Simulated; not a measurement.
# Li4Te2MgN2Be2, r2SCAN: a self-consistent calculation at fixed positions

Program: an electronic-structure code (development build), plane waves with its own PAW datasets. The cell is a stack of two films. It was generated, and needn't be a real material.

## Input

Lengths are in Å, energies in eV and positions fractional. Keys for the starting density, mixing and convergence are left out.

```yaml
crystal:
  lattice:
    - [3.822319, 0.013968, 0.000409]
    - [1.923254, 3.279503, -0.013895]
    - [0.001614, -0.064213, 14.886591]
  atoms:
    - { symbol: Li, position: [0.494453, 0.397969, 0.280939] }
    - { symbol: Li, position: [0.81178, 0.736747, 0.653019] }
    - { symbol: Li, position: [0.824514, 0.734568, 0.092423] }
    - { symbol: Li, position: [0.153094, 0.069619, 0.461208] }
    - { symbol: Te, position: [0.141637, 0.075515, 0.187635] }
    - { symbol: Te, position: [0.490905, 0.388443, 0.560881] }
    - { symbol: Mg, position: [0.05845, 0.499384, 0.881268] }
    - { symbol: "N", position: [0.373491, 0.838261, 0.940368] }
    - { symbol: "N", position: [0.720218, 0.164966, 0.82547] }
    - { symbol: Be, position: [0.37984, 0.846971, 0.801376] }
    - { symbol: Be, position: [0.720262, 0.183791, 0.960618] }
kpoints:
  mp_grid: { grid: [6, 6, 2], shift: [0.0, 0.0, 0.5] }
magnetization:
  spin_polarized: false
scf:
  occupations: { method: cold, width: 0.1362 }
  lower_state_search: "off"
hamiltonian:
  pseudopotentials: { kind: paw }
  xc: r2scan
basis:
  ecutwfc: 500
```

## Result

- Free energy: -17694.6780 eV per cell, -1608.6071 eV per atom (its zero depends on the PAW datasets)
- Energy extrapolated to zero smearing: -17694.6788 eV per cell
- Valence electrons: 68
- k-points at the start of the run: 36
- Spin: not polarised

Electrons near each atom are the smooth valence density's integral over a sphere (radii in Å: Li 1.40, Te 1.40, Mg 1.40, N 1.02, Be 1.31). The spheres may overlap, only waves up to 11 Å⁻¹ are summed, and the values aren't ionic charges.

| Atom | Electrons |
|---|---|
| Li 1 | 2.79 |
| Li 2 | 2.84 |
| Li 3 | 2.84 |
| Li 4 | 2.70 |
| Te 5 | 14.31 |
| Te 6 | 14.30 |
| Mg 7 | 9.25 |
| N 8 | 4.67 |
| N 9 | 4.68 |
| Be 10 | 1.59 |
| Be 11 | 1.68 |

Long-wave Fourier components of the smooth valence density, as its integral over the cell times exp(-iG·r), in electrons:

| h k l | d, Å | Re | Im |
|---|---|---|---|
| 0 0 1 | 14.886 | 5.32 | 3.72 |
| 0 0 2 | 7.443 | 1.79 | -5.23 |
| 0 0 3 | 4.962 | -24.0 | 25.9 |
| 0 0 4 | 3.721 | -7.79 | 1.42 |
| 1 1 0 | 3.311 | 5.15 | -1.17 |
| 1 0 0 | 3.290 | 0.04 | -8.09 |
| 0 1 0 | 3.272 | -1.79 | -9.46 |
| 1 1 -1 | 3.235 | 3.80 | -5.73 |
| 1 1 1 | 3.229 | -22.7 | -11.4 |
| 1 0 1 | 3.216 | 5.11 | -8.08 |
| 1 0 -1 | 3.209 | 21.5 | 2.32 |
| 0 1 -1 | 3.202 | 8.87 | 19.1 |
| 0 1 1 | 3.190 | 4.50 | -5.34 |
| 1 1 -2 | 3.030 | 3.70 | 11.5 |

This state isn't known to be the ground state.
